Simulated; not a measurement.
# O8Se2Cu4, r2SCAN: a self-consistent calculation at fixed positions

Program: an electronic-structure code (development build), plane waves with its own PAW datasets. The cell is a known structure type with other elements put in, at an estimated volume. It was generated, and needn't be a real material.

## Input

Lengths are in Å, energies in eV and positions fractional. Keys for the starting density, mixing and convergence are left out.

```yaml
crystal:
  lattice:
    - [-2.8920614, 4.96405867, 0.0]
    - [2.8920614, 0.0, 6.21121264]
    - [2.8920614, 4.96405867, 0.0]
  atoms:
    - { symbol: O, position: [0.8047, 0.1066, 0.2561] }
    - { symbol: O, position: [0.3019, 0.1066, 0.1373] }
    - { symbol: O, position: [0.1373, 0.3934, 0.3019] }
    - { symbol: O, position: [0.2561, 0.3934, 0.8047] }
    - { symbol: O, position: [0.1953, 0.8934, 0.7439] }
    - { symbol: O, position: [0.6981, 0.8934, 0.8627] }
    - { symbol: O, position: [0.8627, 0.6066, 0.6981] }
    - { symbol: O, position: [0.7439, 0.6066, 0.1953] }
    - { symbol: Se, position: [0.125, 0.25, 0.125] }
    - { symbol: Se, position: [0.875, 0.75, 0.875] }
    - { symbol: Cu, position: [0.4475, 0.25, 0.4475] }
    - { symbol: Cu, position: [0.8025, 0.25, 0.8025] }
    - { symbol: Cu, position: [0.5525, 0.75, 0.5525] }
    - { symbol: Cu, position: [0.1975, 0.75, 0.1975] }
kpoints:
  mp_grid: { grid: [4, 3, 4], shift: [0.0, 0.5, 0.0] }
magnetization:
  spin_polarized: false
scf:
  occupations: { method: fermi_dirac }
  lower_state_search: "off"
hamiltonian:
  pseudopotentials: { kind: paw }
  xc: r2scan
basis:
  ecutwfc: 500
```

## Result

- Free energy: -42013.2156 eV per cell, -3000.9440 eV per atom (its zero depends on the PAW datasets)
- Energy extrapolated to zero smearing: -42013.1990 eV per cell
- Valence electrons: 156
- k-points at the start of the run: 17
- Spin: not polarised

Electrons near each atom are the smooth valence density's integral over a sphere (radii in Å: O 0.95, Se 1.40, Cu 1.40). The spheres may overlap, only waves up to 11 Å⁻¹ are summed, and the values aren't ionic charges.

| Atom | Electrons |
|---|---|
| O 1 | 5.91 |
| O 2 | 5.91 |
| O 3 | 5.91 |
| O 4 | 5.91 |
| O 5 | 5.91 |
| O 6 | 5.91 |
| O 7 | 5.91 |
| O 8 | 5.91 |
| Se 9 | 19.60 |
| Se 10 | 19.60 |
| Cu 11 | 18.04 |
| Cu 12 | 18.04 |
| Cu 13 | 18.04 |
| Cu 14 | 18.04 |

Long-wave Fourier components of the smooth valence density, as its integral over the cell times exp(-iG·r), in electrons:

| h k l | d, Å | Re | Im |
|---|---|---|---|
| 0 0 1 | 4.637 | 4.13 | 0.00 |
| 0 1 1 | 4.637 | -4.13 | 0.00 |
| 1 0 0 | 4.637 | 4.13 | 0.00 |
| 1 -1 0 | 4.637 | 4.13 | 0.00 |
| 1 1 1 | 3.878 | 5.85 | 0.00 |
| 1 -1 1 | 3.878 | -5.85 | 0.00 |
| 0 1 -1 | 3.189 | 11.2 | 0.00 |
| 1 1 0 | 3.189 | -11.2 | 0.00 |
| 1 -2 0 | 3.189 | -11.2 | 0.00 |
| 0 2 1 | 3.189 | -11.2 | 0.00 |
| 0 2 0 | 3.106 | -72.5 | 0.00 |
| 1 0 2 | 2.799 | -59.3 | 0.00 |
| 1 1 2 | 2.799 | -59.3 | 0.00 |
| 2 0 1 | 2.799 | -59.3 | 0.00 |

This state isn't known to be the ground state.
